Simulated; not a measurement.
# CrF6Mg, PBE: a self-consistent calculation at fixed positions

Program: an electronic-structure code (development build), plane waves with its own PAW datasets. The cell is strained, with displaced atoms. It was generated, and needn't be a real material.

## Input

Lengths are in Å, energies in eV and positions fractional. Keys for the starting density, mixing and convergence are left out.

```yaml
crystal:
  lattice:
    - [5.068931, 0.113912, -0.072352]
    - [-2.435814, 4.226414, 0.071453]
    - [-0.128029, -2.820523, 4.199306]
  atoms:
    - { symbol: Cr, position: [0.00175, 0.000595, 0.999911] }
    - { symbol: F, position: [0.236198, 0.894916, 0.760309] }
    - { symbol: F, position: [0.856092, 0.105918, 0.764035] }
    - { symbol: F, position: [0.651485, 0.515734, 0.757594] }
    - { symbol: F, position: [0.751351, 0.10583, 0.238352] }
    - { symbol: F, position: [0.140242, 0.88737, 0.246967] }
    - { symbol: F, position: [0.336436, 0.48155, 0.236346] }
    - { symbol: Mg, position: [0.503721, 0.001286, 0.500879] }
kpoints:
  mp_grid: { grid: [4, 5, 4], shift: [0.0, 0.0, 0.5] }
magnetization:
  spin_polarized: false
scf:
  occupations: { method: fermi_dirac }
  lower_state_search: "off"
hamiltonian:
  pseudopotentials: { kind: paw }
  xc: pbe
basis:
  ecutwfc: 420
```

## Result

- Free energy: -10156.8131 eV per cell, -1269.6016 eV per atom (its zero depends on the PAW datasets)
- Energy extrapolated to zero smearing: -10156.6356 eV per cell
- Valence electrons: 66
- k-points at the start of the run: 40
- Spin: not polarised

Electrons near each atom are the smooth valence density's integral over a sphere (radii in Å: Cr 1.40, F 0.96, Mg 1.40). The spheres may overlap, only waves up to 11 Å⁻¹ are summed, and the values aren't ionic charges.

| Atom | Electrons |
|---|---|
| Cr 1 | 15.46 |
| F 2 | 6.74 |
| F 3 | 6.80 |
| F 4 | 6.76 |
| F 5 | 6.74 |
| F 6 | 6.77 |
| F 7 | 6.77 |
| Mg 8 | 10.48 |

Long-wave Fourier components of the smooth valence density, as its integral over the cell times exp(-iG·r), in electrons:

| h k l | d, Å | Re | Im |
|---|---|---|---|
| 0 0 1 | 4.221 | 5.20 | 0.02 |
| 1 0 0 | 4.175 | 4.38 | -0.06 |
| 1 -1 0 | 4.091 | 3.38 | -0.03 |
| 0 1 -1 | 4.033 | 4.22 | -0.45 |
| 1 0 -1 | 3.669 | 25.1 | -0.04 |
| 0 1 0 | 3.575 | 24.2 | -0.03 |
| 1 -1 1 | 3.488 | 24.3 | 1.20 |
| 1 -1 -1 | 2.586 | 9.02 | -0.29 |
| 1 0 1 | 2.559 | 8.64 | -0.17 |
| 1 1 -1 | 2.536 | 1.78 | -0.59 |
| 2 -1 0 | 2.532 | 1.59 | -0.90 |
| 0 1 -2 | 2.524 | 9.43 | -0.99 |
| 1 -2 1 | 2.438 | 1.68 | 0.23 |
| 1 0 -2 | 2.217 | 0.49 | -0.46 |

This state isn't known to be the ground state.
